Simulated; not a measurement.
# S2Ag2As2Al2Cu4Mn2, r2SCAN: a self-consistent calculation at fixed positions

Program: an electronic-structure code (development build), plane waves with its own PAW datasets. The cell is a stack of two films. It was generated, and needn't be a real material.

## Input

Lengths are in Å, energies in eV and positions fractional. Keys for the starting density, mixing and convergence are left out.

```yaml
crystal:
  lattice:
    - [4.188084, -0.037689, 0.00482]
    - [-2.040689, 3.614026, -0.039527]
    - [0.018394, -0.161891, 16.048797]
  atoms:
    - { symbol: S, position: [0.827546, 0.768597, 0.192709] }
    - { symbol: S, position: [0.188994, 0.330066, 0.455584] }
    - { symbol: Ag, position: [0.000857, 0.449191, 0.325971] }
    - { symbol: Ag, position: [0.030892, 0.515133, 0.070219] }
    - { symbol: As, position: [0.441081, 0.013233, 0.195036] }
    - { symbol: As, position: [0.516886, 0.932369, 0.465027] }
    - { symbol: Al, position: [0.956404, 0.06473, 0.553928] }
    - { symbol: Al, position: [0.613332, 0.384668, 0.767156] }
    - { symbol: Cu, position: [0.612659, 0.369521, 0.603084] }
    - { symbol: Cu, position: [0.248586, 0.683851, 0.820409] }
    - { symbol: Cu, position: [0.978054, 0.969591, 0.708069] }
    - { symbol: Cu, position: [0.637508, 0.390396, 0.93786] }
    - { symbol: Mn, position: [0.285221, 0.675699, 0.65998] }
    - { symbol: Mn, position: [0.952841, 0.065461, 0.885805] }
kpoints:
  mp_grid: { grid: [5, 5, 2], shift: [0.0, 0.0, 0.0] }
magnetization:
  spin_polarized: false
scf:
  occupations: { method: fermi_dirac }
  lower_state_search: "off"
hamiltonian:
  pseudopotentials: { kind: paw }
  xc: r2scan
basis:
  ecutwfc: 500
```

## Result

- Free energy: -62150.8412 eV per cell, -4439.3458 eV per atom (its zero depends on the PAW datasets)
- Energy extrapolated to zero smearing: -62150.5880 eV per cell
- Valence electrons: 192
- k-points at the start of the run: 26
- Spin: not polarised

Electrons near each atom are the smooth valence density's integral over a sphere (radii in Å: S 1.32, Ag 1.40, As 1.40, Al 1.40, Cu 1.40, Mn 1.40). The spheres may overlap, only waves up to 11 Å⁻¹ are summed, and the values aren't ionic charges.

| Atom | Electrons |
|---|---|
| S 1 | 5.45 |
| S 2 | 5.89 |
| Ag 3 | 17.99 |
| Ag 4 | 17.95 |
| As 5 | 14.16 |
| As 6 | 14.44 |
| Al 7 | 3.23 |
| Al 8 | 2.25 |
| Cu 9 | 18.81 |
| Cu 10 | 18.71 |
| Cu 11 | 18.88 |
| Cu 12 | 18.43 |
| Mn 13 | 14.56 |
| Mn 14 | 14.23 |

Long-wave Fourier components of the smooth valence density, as its integral over the cell times exp(-iG·r), in electrons:

| h k l | d, Å | Re | Im |
|---|---|---|---|
| 0 0 1 | 16.046 | 1.78 | 30.9 |
| 0 0 2 | 8.023 | -10.5 | -2.47 |
| 0 0 3 | 5.349 | 4.80 | 11.9 |
| 0 0 4 | 4.012 | -22.8 | 15.6 |
| 1 0 0 | 3.628 | 11.7 | -4.24 |
| 1 -1 0 | 3.610 | -39.1 | -3.35 |
| 0 1 0 | 3.595 | -15.7 | 1.52 |
| 1 0 -1 | 3.545 | 12.2 | 2.22 |
| 1 0 1 | 3.533 | 22.5 | 3.72 |
| 1 -1 1 | 3.531 | -0.40 | 18.0 |
| 0 1 -1 | 3.523 | 0.48 | -6.31 |
| 1 -1 -1 | 3.512 | -2.45 | -35.7 |
| 0 1 1 | 3.493 | -21.4 | 4.50 |
| 1 0 -2 | 3.316 | -20.8 | 10.5 |

This state isn't known to be the ground state.
